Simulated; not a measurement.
# Rb2Gd2Zn2Te6, PBE: a self-consistent calculation at fixed positions

Program: an electronic-structure code (development build), plane waves with its own PAW datasets. The cell is a slab in vacuum. It was generated, and needn't be a real material.

## Input

Lengths are in Å, energies in eV and positions fractional. Keys for the starting density, mixing and convergence are left out.

```yaml
crystal:
  lattice:
    - [12.172279, 0.0, 0.0]
    - [-0.395887, -8.589202, 0.0]
    - [0.0, 0.0, 15.482354]
  atoms:
    - { symbol: Rb, position: [0.760467, 0.595429, 0.23174] }
    - { symbol: Rb, position: [0.263378, 0.524211, 0.106657] }
    - { symbol: Gd, position: [0.007869, 0.031398, 0.055111] }
    - { symbol: Gd, position: [0.479601, 0.011784, 0.0346] }
    - { symbol: Zn, position: [0.747057, 0.154869, 0.17139] }
    - { symbol: Zn, position: [0.230648, 0.034415, 0.191987] }
    - { symbol: Te, position: [0.944556, 0.330372, 0.140993] }
    - { symbol: Te, position: [0.442161, 0.798529, 0.21814] }
    - { symbol: Te, position: [0.044927, 0.810835, 0.199617] }
    - { symbol: Te, position: [0.552942, 0.324383, 0.144662] }
    - { symbol: Te, position: [0.761488, 0.895364, 0.061236] }
    - { symbol: Te, position: [0.25538, 0.145193, 0.011933] }
kpoints:
  mp_grid: { grid: [2, 2, 1], shift: [0.0, 0.5, 0.0] }
magnetization:
  spin_polarized: false
scf:
  occupations: { method: fermi_dirac }
  lower_state_search: "off"
hamiltonian:
  pseudopotentials: { kind: paw }
  xc: pbe
basis:
  ecutwfc: 420
```

## Result

- Free energy: -73708.7347 eV per cell, -6142.3946 eV per atom (its zero depends on the PAW datasets)
- Energy extrapolated to zero smearing: -73707.7506 eV per cell
- Valence electrons: 174
- k-points at the start of the run: 2
- Spin: not polarised

Electrons near each atom are the smooth valence density's integral over a sphere (radii in Å: Rb 1.40, Gd 1.40, Zn 1.40, Te 1.40). The spheres may overlap, only waves up to 11 Å⁻¹ are summed, and the values aren't ionic charges.

| Atom | Electrons |
|---|---|
| Rb 1 | 7.44 |
| Rb 2 | 7.44 |
| Gd 3 | 15.77 |
| Gd 4 | 15.71 |
| Zn 5 | 10.89 |
| Zn 6 | 10.78 |
| Te 7 | 14.08 |
| Te 8 | 13.97 |
| Te 9 | 14.05 |
| Te 10 | 14.02 |
| Te 11 | 14.07 |
| Te 12 | 14.13 |

Long-wave Fourier components of the smooth valence density, as its integral over the cell times exp(-iG·r), in electrons:

| h k l | d, Å | Re | Im |
|---|---|---|---|
| 0 0 1 | 15.482 | 109 | -107 |
| 1 0 0 | 12.159 | 2.10 | -2.44 |
| 1 0 1 | 9.563 | 6.73 | -7.05 |
| 1 0 -1 | 9.563 | -2.86 | -0.51 |
| 0 1 0 | 8.589 | 52.6 | -11.6 |
| 0 0 2 | 7.741 | -0.07 | -99.0 |
| 0 1 1 | 7.511 | 46.3 | -37.9 |
| 0 1 -1 | 7.511 | 41.9 | -2.87 |
| 1 -1 0 | 7.173 | 2.14 | -10.6 |
| 1 1 0 | 6.868 | 2.94 | -11.6 |
| 1 0 2 | 6.530 | 6.58 | -14.2 |
| 1 0 -2 | 6.530 | -9.29 | 0.11 |
| 1 -1 1 | 6.508 | 0.52 | 8.14 |
| 1 -1 -1 | 6.508 | 18.4 | -10.3 |

This state isn't known to be the ground state.
